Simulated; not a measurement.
# Ga3Pt5, a composed functional: a self-consistent calculation at fixed positions

Program: an electronic-structure code (development build), plane waves with its own PAW datasets. The cell is strained, with displaced atoms. It was generated, and needn't be a real material.

## Input

Lengths are in Å, energies in eV and positions fractional. Keys for the starting density, mixing and convergence are left out.

```yaml
crystal:
  lattice:
    - [4.042707, 3.732951, 0.006318]
    - [4.140017, -3.83799, 0.008779]
    - [-0.007422, 0.001306, -4.052412]
  atoms:
    - { symbol: Ga, position: [0.263461, 0.243581, 0.537608] }
    - { symbol: Ga, position: [0.779829, 0.769621, 0.549474] }
    - { symbol: Pt, position: [0.465724, 0.031762, 0.975764] }
    - { symbol: Pt, position: [0.993225, 0.525006, 0.019936] }
    - { symbol: Pt, position: [0.556489, 0.505849, 0.010519] }
    - { symbol: Ga, position: [0.006908, 0.03889, 0.028759] }
    - { symbol: Pt, position: [0.251792, 0.748091, 0.471819] }
    - { symbol: Pt, position: [0.785703, 0.20508, 0.509865] }
kpoints:
  mp_grid: { grid: [4, 3, 5], shift: [0.5, 0.5, 0.5] }
magnetization:
  spin_polarized: false
scf:
  occupations: { method: gaussian, width: 0.1434 }
  lower_state_search: "off"
hamiltonian:
  pseudopotentials: { kind: paw }
  xc: { exchange: r2scan, correlation: pbe }
basis:
  ecutwfc: 500
```

## Result

- Free energy: -74046.4405 eV per cell, -9255.8051 eV per atom (its zero depends on the PAW datasets)
- Energy extrapolated to zero smearing: -74046.4166 eV per cell
- Valence electrons: 129
- k-points at the start of the run: 30
- Spin: not polarised

Electrons near each atom are the smooth valence density's integral over a sphere (radii in Å: Ga 1.40, Pt 1.40). The spheres may overlap, only waves up to 11 Å⁻¹ are summed, and the values aren't ionic charges.

| Atom | Electrons |
|---|---|
| Ga 1 | 12.18 |
| Ga 2 | 12.17 |
| Pt 3 | 17.12 |
| Pt 4 | 17.17 |
| Pt 5 | 17.08 |
| Ga 6 | 12.28 |
| Pt 7 | 17.02 |
| Pt 8 | 17.18 |

Long-wave Fourier components of the smooth valence density, as its integral over the cell times exp(-iG·r), in electrons:

| h k l | d, Å | Re | Im |
|---|---|---|---|
| 0 1 0 | 5.628 | 1.52 | -2.29 |
| 1 0 0 | 5.486 | 1.73 | 1.64 |
| 1 1 0 | 4.090 | 2.35 | -2.38 |
| 0 0 1 | 4.052 | 3.71 | 1.69 |
| 1 -1 0 | 3.784 | -6.58 | -5.20 |
| 0 1 -1 | 3.293 | -9.83 | -5.41 |
| 0 1 1 | 3.284 | -5.17 | 0.62 |
| 1 0 -1 | 3.263 | -2.02 | 5.78 |
| 1 0 1 | 3.256 | -7.52 | -1.55 |
| 1 1 -1 | 2.884 | -5.36 | -0.72 |
| 1 1 1 | 2.873 | -8.29 | -17.4 |
| 0 2 0 | 2.814 | 1.08 | -16.4 |
| 1 -1 1 | 2.767 | 1.74 | -7.49 |
| 1 -1 -1 | 2.765 | 0.45 | -14.6 |

This state isn't known to be the ground state.
